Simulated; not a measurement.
# Si2La2Ru2, r2SCAN +U with spin-orbit coupling: a self-consistent calculation at fixed positions

Program: an electronic-structure code (development build), plane waves with its own PAW datasets. The cell is strained, with displaced atoms. It was generated, and needn't be a real material.

## Input

Lengths are in Å, energies in eV and positions fractional. Keys for the starting density, mixing and convergence are left out.

```yaml
crystal:
  lattice:
    - [4.240133, -0.072383, -0.077998]
    - [-0.072383, 4.245107, 0.15473]
    - [-0.131101, 0.260075, 7.586351]
  atoms:
    - { symbol: Si, position: [0.235987, 0.242722, 0.173724] }
    - { symbol: Si, position: [0.741547, 0.751173, 0.825459] }
    - { symbol: La, position: [0.250026, 0.258371, 0.67669] }
    - { symbol: La, position: [0.768399, 0.729635, 0.323118] }
    - { symbol: Ru, position: [0.749188, 0.251405, 0.999358], spin: 2, spin_axis: [0.09001, 0.98597, -0.14059] }
    - { symbol: Ru, position: [0.255096, 0.739498, 0.004394], spin: 2, spin_axis: [0.09001, 0.98597, -0.14059] }
kpoints:
  mp_grid: { grid: [4, 4, 3], shift: [0.0, 0.0, 0.0] }
magnetization:
  noncollinear: true
  spin_orbit: true
scf:
  occupations: { method: fermi_dirac }
hamiltonian:
  pseudopotentials: { kind: paw_fr }
  xc: r2scan
  hubbard:
    projectors: all-electron-ortho-atomic
    sites: [{ species: Ru, l: d, u_eff: 3.84 }]
basis:
  ecutwfc: 500
```

## Result

- Free energy: -25545.0097 eV per cell, -4257.5016 eV per atom (its zero depends on the PAW datasets)
- Energy extrapolated to zero smearing: -25544.9495 eV per cell
- Valence electrons: 62
- k-points at the start of the run: 48
- Spin: spinor wavefunctions
- Total spin moment of the cell: about (0.1, 1.1, -0.2) μB

Electrons near each atom are the smooth valence density's integral over a sphere (radii in Å: Si 1.40, La 1.40, Ru 1.40). The spheres may overlap, only waves up to 11 Å⁻¹ are summed, and the values aren't ionic charges. The spin moments are the program's own, under a smooth weight round each atom that overlaps its neighbours', so an atom can show some of a neighbour's spin and they needn't add up to the total.

| Atom | Electrons | Spin moment (x, y, z), μB |
|---|---|---|
| Si 1 | 3.59 | 0.00, -0.01, 0.00 |
| Si 2 | 3.54 | 0.00, -0.01, 0.00 |
| La 3 | 8.19 | 0.00, 0.03, 0.00 |
| La 4 | 8.19 | 0.00, 0.03, -0.01 |
| Ru 5 | 15.29 | 0.08, 0.86, -0.12 |
| Ru 6 | 15.34 | -0.01, -0.15, 0.02 |

Eigenvalues of the Hubbard occupation matrices (spin and orbital together):

- Ru 5 4d: 0.20 0.57 0.74 0.76 0.81 0.83 0.85 0.86 0.87 0.91
- Ru 6 4d: 0.50 0.68 0.71 0.74 0.79 0.80 0.82 0.82 0.83 0.86

Long-wave Fourier components of the smooth valence density, as its integral over the cell times exp(-iG·r), in electrons:

| h k l | d, Å | Re | Im |
|---|---|---|---|
| 0 0 1 | 7.569 | 24.5 | -0.34 |
| 1 0 0 | 4.237 | 0.32 | -0.06 |
| 0 1 0 | 4.236 | -1.90 | -0.04 |
| 0 1 1 | 3.811 | 6.65 | 0.35 |
| 0 0 2 | 3.784 | 14.0 | -0.57 |
| 1 0 -1 | 3.751 | -6.91 | 0.79 |
| 1 0 1 | 3.644 | 5.39 | -0.82 |
| 0 1 -1 | 3.591 | -7.10 | -0.25 |
| 1 -1 0 | 3.045 | -9.43 | 0.21 |
| 1 1 0 | 2.948 | 9.45 | 0.27 |
| 0 1 2 | 2.925 | -7.19 | -0.27 |
| 1 -1 -1 | 2.901 | -20.3 | 0.85 |
| 1 0 -2 | 2.871 | 7.16 | -0.22 |
| 1 0 2 | 2.776 | -7.82 | 0.21 |

This state isn't known to be the ground state.
